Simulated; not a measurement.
# Pb2Cl6V2, r2SCAN: a self-consistent calculation at fixed positions

Program: an electronic-structure code (development build), plane waves with its own PAW datasets. The cell is a known structure type with other elements put in, then strained and with its atoms displaced. It was generated, and needn't be a real material.

## Input

Lengths are in Å, energies in eV and positions fractional. Keys for the starting density, mixing and convergence are left out.

```yaml
crystal:
  lattice:
    - [6.90679, -0.270606, 0.032699]
    - [-3.687747, 6.173327, 0.125196]
    - [0.027756, 0.138733, 5.888302]
  atoms:
    - { symbol: Pb, position: [0.343645, 0.670078, 0.727534] }
    - { symbol: Pb, position: [0.659232, 0.333255, 0.268882] }
    - { symbol: Cl, position: [0.155296, 0.319561, 0.242069] }
    - { symbol: Cl, position: [0.847894, 0.181843, 0.783092] }
    - { symbol: Cl, position: [0.670928, 0.840902, 0.263331] }
    - { symbol: Cl, position: [0.845073, 0.666564, 0.771432] }
    - { symbol: Cl, position: [0.128825, 0.826662, 0.225078] }
    - { symbol: Cl, position: [0.325634, 0.173863, 0.753306] }
    - { symbol: V, position: [0.998377, 0.018388, 0.003417] }
    - { symbol: V, position: [0.023601, 0.009057, 0.514555] }
kpoints:
  mp_grid: { grid: [3, 3, 3], shift: [0.0, 0.5, 0.5] }
magnetization:
  spin_polarized: false
scf:
  occupations: { method: fermi_dirac, width: 0.0885 }
  lower_state_search: "off"
hamiltonian:
  pseudopotentials: { kind: paw }
  xc: r2scan
basis:
  ecutwfc: 500
```

## Result

- Free energy: -36184.3419 eV per cell, -3618.4342 eV per atom (its zero depends on the PAW datasets)
- Energy extrapolated to zero smearing: -36184.1084 eV per cell
- Valence electrons: 96
- k-points at the start of the run: 14
- Spin: not polarised

Electrons near each atom are the smooth valence density's integral over a sphere (radii in Å: Pb 1.40, Cl 1.28, V 1.40). The spheres may overlap, only waves up to 11 Å⁻¹ are summed, and the values aren't ionic charges.

| Atom | Electrons |
|---|---|
| Pb 1 | 11.74 |
| Pb 2 | 11.73 |
| Cl 3 | 6.30 |
| Cl 4 | 6.26 |
| Cl 5 | 6.26 |
| Cl 6 | 6.23 |
| Cl 7 | 6.27 |
| Cl 8 | 6.33 |
| V 9 | 12.32 |
| V 10 | 12.09 |

Long-wave Fourier components of the smooth valence density, as its integral over the cell times exp(-iG·r), in electrons:

| h k l | d, Å | Re | Im |
|---|---|---|---|
| 1 -1 0 | 6.193 | 19.1 | -0.02 |
| 0 1 0 | 6.019 | 17.0 | -2.46 |
| 0 0 1 | 5.883 | -0.06 | 0.68 |
| 1 0 0 | 5.788 | 18.4 | -0.96 |
| 0 1 1 | 4.311 | -6.85 | -1.26 |
| 1 -1 -1 | 4.294 | 9.54 | 1.42 |
| 1 -1 1 | 4.237 | -8.08 | 1.27 |
| 1 0 1 | 4.196 | 12.6 | 2.03 |
| 0 1 -1 | 4.111 | 9.45 | -1.00 |
| 1 0 -1 | 4.059 | -5.90 | 1.81 |
| 1 -2 0 | 3.592 | 27.1 | 2.69 |
| 2 -1 0 | 3.445 | 26.7 | -3.42 |
| 1 1 0 | 3.355 | 25.8 | -2.85 |
| 1 -2 -1 | 3.116 | -4.68 | 1.60 |

This state isn't known to be the ground state.
